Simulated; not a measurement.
# Br16Pb8, a composed functional: a self-consistent calculation at fixed positions

Program: an electronic-structure code (development build), plane waves with its own PAW datasets. The cell is strained, with displaced atoms. It was generated, and needn't be a real material.

## Input

Lengths are in Å, energies in eV and positions fractional. Keys for the starting density, mixing and convergence are left out.

```yaml
crystal:
  lattice:
    - [7.983336, -0.044267, 0.029165]
    - [-0.035277, 9.442639, 4.858293]
    - [0.034249, 0.044271, 9.627331]
  atoms:
    - { symbol: Br, position: [0.815521, 0.070079, 0.067921] }
    - { symbol: Br, position: [0.861452, 0.082798, 0.613351] }
    - { symbol: Br, position: [0.123161, 0.931382, 0.37428] }
    - { symbol: Br, position: [0.09089, 0.896307, 0.906102] }
    - { symbol: Br, position: [0.364539, 0.39219, 0.449097] }
    - { symbol: Br, position: [0.388274, 0.399818, 0.903184] }
    - { symbol: Br, position: [0.619157, 0.542288, 0.080593] }
    - { symbol: Br, position: [0.635549, 0.581208, 0.55458] }
    - { symbol: Br, position: [0.51877, 0.796498, 0.218625] }
    - { symbol: Br, position: [0.464788, 0.81203, 0.720757] }
    - { symbol: Br, position: [0.484652, 0.12747, 0.32886] }
    - { symbol: Br, position: [0.528118, 0.15641, 0.810161] }
    - { symbol: Br, position: [0.006596, 0.625605, 0.311972] }
    - { symbol: Br, position: [0.964642, 0.68599, 0.79448] }
    - { symbol: Br, position: [0.02825, 0.355351, 0.209014] }
    - { symbol: Br, position: [0.996488, 0.340011, 0.733228] }
    - { symbol: Pb, position: [0.250862, 0.105534, 0.057136] }
    - { symbol: Pb, position: [0.212557, 0.08833, 0.604566] }
    - { symbol: Pb, position: [0.727782, 0.909889, 0.40693] }
    - { symbol: Pb, position: [0.722007, 0.925814, 0.896587] }
    - { symbol: Pb, position: [0.747399, 0.387459, 0.420775] }
    - { symbol: Pb, position: [0.736119, 0.376074, 0.962856] }
    - { symbol: Pb, position: [0.22622, 0.610923, 0.092557] }
    - { symbol: Pb, position: [0.235697, 0.558881, 0.59618] }
kpoints:
  mp_grid: { grid: [3, 2, 2], shift: [0.0, 0.0, 0.5] }
magnetization:
  spin_polarized: false
scf:
  occupations: { method: fermi_dirac }
  lower_state_search: "off"
hamiltonian:
  pseudopotentials: { kind: paw }
  xc: { exchange: r2scan, correlation: pbe }
basis:
  ecutwfc: 500
```

## Result

- Free energy: -140053.7107 eV per cell, -5835.5713 eV per atom (its zero depends on the PAW datasets)
- Energy extrapolated to zero smearing: -140053.7107 eV per cell
- Valence electrons: 224
- k-points at the start of the run: 6
- Spin: not polarised

Electrons near each atom are the smooth valence density's integral over a sphere (radii in Å: Br 1.40, Pb 1.40). The spheres may overlap, only waves up to 11 Å⁻¹ are summed, and the values aren't ionic charges.

| Atom | Electrons |
|---|---|
| Br 1 | 6.19 |
| Br 2 | 6.23 |
| Br 3 | 6.11 |
| Br 4 | 6.19 |
| Br 5 | 6.15 |
| Br 6 | 6.18 |
| Br 7 | 6.17 |
| Br 8 | 6.12 |
| Br 9 | 6.10 |
| Br 10 | 6.08 |
| Br 11 | 6.11 |
| Br 12 | 6.18 |
| Br 13 | 6.15 |
| Br 14 | 6.09 |
| Br 15 | 6.12 |
| Br 16 | 6.13 |
| Pb 17 | 11.70 |
| Pb 18 | 11.74 |
| Pb 19 | 11.73 |
| Pb 20 | 11.89 |
| Pb 21 | 11.73 |
| Pb 22 | 11.81 |
| Pb 23 | 11.76 |
| Pb 24 | 11.76 |

Long-wave Fourier components of the smooth valence density, as the integral over the cell of the density times exp(-iG·r), in electrons:

| h k l | d, Å | Re | Im |
|---|---|---|---|
| 0 1 0 | 9.420 | 0.75 | -6.42 |
| 0 1 1 | 8.605 | 6.21 | 5.30 |
| 0 0 1 | 8.540 | 2.91 | 3.09 |
| 1 0 0 | 7.983 | -0.74 | 3.21 |
| 1 -1 0 | 6.124 | -1.41 | 3.96 |
| 1 1 0 | 6.057 | 2.53 | 5.98 |
| 1 0 1 | 5.866 | 0.98 | 3.62 |
| 1 1 1 | 5.856 | 0.68 | 5.10 |
| 1 -1 -1 | 5.848 | -2.54 | -10.2 |
| 1 0 -1 | 5.798 | -4.12 | 0.28 |
| 0 2 1 | 5.282 | -5.25 | -2.14 |
| 0 1 -1 | 5.237 | 0.30 | -7.08 |
| 0 1 2 | 4.813 | -6.72 | -0.24 |
| 0 2 0 | 4.710 | 31.8 | 2.66 |

This state isn't known to be the ground state.
